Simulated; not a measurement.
# Bi4Li2F14Cr2, r2SCAN: a self-consistent calculation at fixed positions

Program: an electronic-structure code (development build), plane waves with its own PAW datasets. The cell is a stack of two films. It was generated, and needn't be a real material.

## Input

Lengths are in Å, energies in eV and positions fractional. Keys for the starting density, mixing and convergence are left out.

```yaml
crystal:
  lattice:
    - [5.246511, -0.096572, -0.074052]
    - [2.436705, 5.557934, -0.029279]
    - [-0.13537, 0.011586, 10.183075]
  atoms:
    - { symbol: Bi, position: [0.372294, 0.202528, 0.312334] }
    - { symbol: Bi, position: [0.65891, 0.592663, 0.191142] }
    - { symbol: Li, position: [0.908926, 0.055133, 0.072003] }
    - { symbol: Li, position: [0.035748, 0.795241, 0.4466] }
    - { symbol: F, position: [0.68161, 0.99348, 0.488116] }
    - { symbol: F, position: [0.572045, 0.423303, 0.394955] }
    - { symbol: F, position: [0.286216, 0.872183, 0.324173] }
    - { symbol: F, position: [0.951643, 0.262938, 0.162415] }
    - { symbol: F, position: [0.288601, 0.848819, 0.023482] }
    - { symbol: F, position: [0.391116, 0.411794, 0.112684] }
    - { symbol: F, position: [0.699851, 0.944731, 0.181329] }
    - { symbol: F, position: [0.000465, 0.564358, 0.342035] }
    - { symbol: F, position: [0.774979, 0.186942, 0.950222] }
    - { symbol: F, position: [0.181948, 0.525985, 0.725347] }
    - { symbol: F, position: [0.306284, 0.738598, 0.950425] }
    - { symbol: F, position: [0.653994, 0.982444, 0.711251] }
    - { symbol: F, position: [0.284037, 0.214182, 0.932185] }
    - { symbol: F, position: [0.681409, 0.507177, 0.737313] }
    - { symbol: Cr, position: [0.464265, 0.351987, 0.8298] }
    - { symbol: Bi, position: [0.806844, 0.69984, 0.935696] }
    - { symbol: Bi, position: [0.153977, 0.009973, 0.728121] }
    - { symbol: Cr, position: [0.793307, 0.682046, 0.61702] }
kpoints:
  mp_grid: { grid: [4, 3, 2], shift: [0.5, 0.5, 0.0] }
magnetization:
  spin_polarized: false
scf:
  occupations: { method: fermi_dirac }
  lower_state_search: "off"
hamiltonian:
  pseudopotentials: { kind: paw }
  xc: r2scan
basis:
  ecutwfc: 500
```

## Result

- Free energy: -68136.0936 eV per cell, -3097.0952 eV per atom (its zero depends on the PAW datasets)
- Energy extrapolated to zero smearing: -68135.8201 eV per cell
- Valence electrons: 192
- k-points at the start of the run: 12
- Spin: not polarised

Electrons near each atom are the smooth valence density's integral over a sphere (radii in Å: Bi 1.40, Li 1.40, F 0.96, Cr 1.40). The spheres may overlap, only waves up to 11 Å⁻¹ are summed, and the values aren't ionic charges.

| Atom | Electrons |
|---|---|
| Bi 1 | 12.57 |
| Bi 2 | 12.91 |
| Li 3 | 6.53 |
| Li 4 | 3.66 |
| F 5 | 6.73 |
| F 6 | 6.73 |
| F 7 | 6.75 |
| F 8 | 6.84 |
| F 9 | 8.51 |
| F 10 | 6.73 |
| F 11 | 6.78 |
| F 12 | 6.76 |
| F 13 | 6.82 |
| F 14 | 6.79 |
| F 15 | 8.52 |
| F 16 | 6.74 |
| F 17 | 6.75 |
| F 18 | 6.80 |
| Cr 19 | 14.11 |
| Bi 20 | 12.88 |
| Bi 21 | 12.66 |
| Cr 22 | 13.40 |

Long-wave Fourier components of the smooth valence density, as its integral over the cell times exp(-iG·r), in electrons:

| h k l | d, Å | Re | Im |
|---|---|---|---|
| 0 0 1 | 10.180 | 22.3 | 5.22 |
| 0 1 0 | 5.602 | -7.35 | 6.72 |
| 0 0 2 | 5.090 | -23.6 | 9.10 |
| 0 1 1 | 4.911 | -9.94 | -4.19 |
| 0 1 -1 | 4.905 | 2.40 | -8.03 |
| 1 0 0 | 4.843 | -19.3 | 12.0 |
| 1 1 0 | 4.654 | -11.5 | 4.17 |
| 1 0 -1 | 4.418 | -3.54 | -13.2 |
| 1 0 1 | 4.330 | -5.66 | -1.56 |
| 1 1 -1 | 4.271 | 22.6 | -8.27 |
| 1 1 1 | 4.196 | 6.79 | -5.40 |
| 0 1 2 | 3.770 | 23.5 | 8.55 |
| 0 1 -2 | 3.764 | -5.08 | 14.9 |
| 1 0 -2 | 3.555 | -15.5 | 18.0 |

This state isn't known to be the ground state.
